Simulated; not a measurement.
# Tl3Er3Pd3, PBE: a self-consistent calculation at fixed positions

Program: an electronic-structure code (development build), plane waves with its own PAW datasets. The cell matches entry 1524358 of the Crystallography Open Database, at 0.999 times its volume per atom.

## Input

Lengths are in Å, energies in eV and positions fractional. Keys for the starting density, mixing and convergence are left out.

```yaml
crystal:
  lattice:
    - [7.718073, 0.0, 0.0]
    - [-3.859037, 6.684049, 0.0]
    - [0.0, 0.0, 3.700117]
  atoms:
    - { symbol: Tl, position: [0.245, 0.0, 0.0] }
    - { symbol: Tl, position: [0.755, 0.755, 0.0] }
    - { symbol: Tl, position: [0.0, 0.245, 0.0] }
    - { symbol: Er, position: [0.585, 0.0, 0.5] }
    - { symbol: Er, position: [0.415, 0.415, 0.5] }
    - { symbol: Er, position: [0.0, 0.585, 0.5] }
    - { symbol: Pd, position: [0.3333, 0.6667, 0.0] }
    - { symbol: Pd, position: [0.6667, 0.3333, 0.0] }
    - { symbol: Pd, position: [0.0, 0.0, 0.5] }
kpoints:
  mp_grid: { grid: [3, 3, 5], shift: [0.0, 0.0, 0.0] }
magnetization:
  spin_polarized: false
scf:
  occupations: { method: fermi_dirac }
  lower_state_search: "off"
hamiltonian:
  pseudopotentials: { kind: paw }
  xc: pbe
basis:
  ecutwfc: 420
```

## Result

- Free energy: -91514.0465 eV per cell, -10168.2274 eV per atom (its zero depends on the PAW datasets)
- Energy extrapolated to zero smearing: -91513.1986 eV per cell
- Valence electrons: 159
- k-points at the start of the run: 12
- Spin: not polarised

Electrons near each atom are the smooth valence density's integral over a sphere (radii in Å: Tl 1.40, Er 1.40, Pd 1.40). The spheres may overlap, only waves up to 11 Å⁻¹ are summed, and the values aren't ionic charges.

| Atom | Electrons |
|---|---|
| Tl 1 | 11.51 |
| Tl 2 | 11.51 |
| Tl 3 | 11.51 |
| Er 4 | 20.04 |
| Er 5 | 20.04 |
| Er 6 | 20.04 |
| Pd 7 | 17.34 |
| Pd 8 | 17.34 |
| Pd 9 | 17.62 |

Long-wave Fourier components of the smooth valence density, as its integral over the cell times exp(-iG·r), in electrons:

| h k l | d, Å | Re | Im |
|---|---|---|---|
| 0 1 0 | 6.684 | -2.38 | 0.00 |
| 1 0 0 | 6.684 | -2.38 | 0.00 |
| 1 -1 0 | 6.684 | -2.40 | 0.00 |
| 1 1 0 | 3.859 | 12.4 | 14.8 |
| 1 -2 0 | 3.859 | 12.4 | 14.8 |
| 2 -1 0 | 3.859 | 12.4 | -14.8 |
| 0 0 1 | 3.700 | -10.4 | 0.00 |
| 0 2 0 | 3.342 | 22.8 | 0.00 |
| 2 0 0 | 3.342 | 22.8 | 0.00 |
| 2 -2 0 | 3.342 | 22.8 | 0.00 |
| 0 1 1 | 3.237 | -5.85 | 0.00 |
| 0 1 -1 | 3.237 | -5.85 | 0.00 |
| 1 0 1 | 3.237 | -5.85 | 0.00 |
| 1 0 -1 | 3.237 | -5.85 | 0.00 |

This state isn't known to be the ground state.
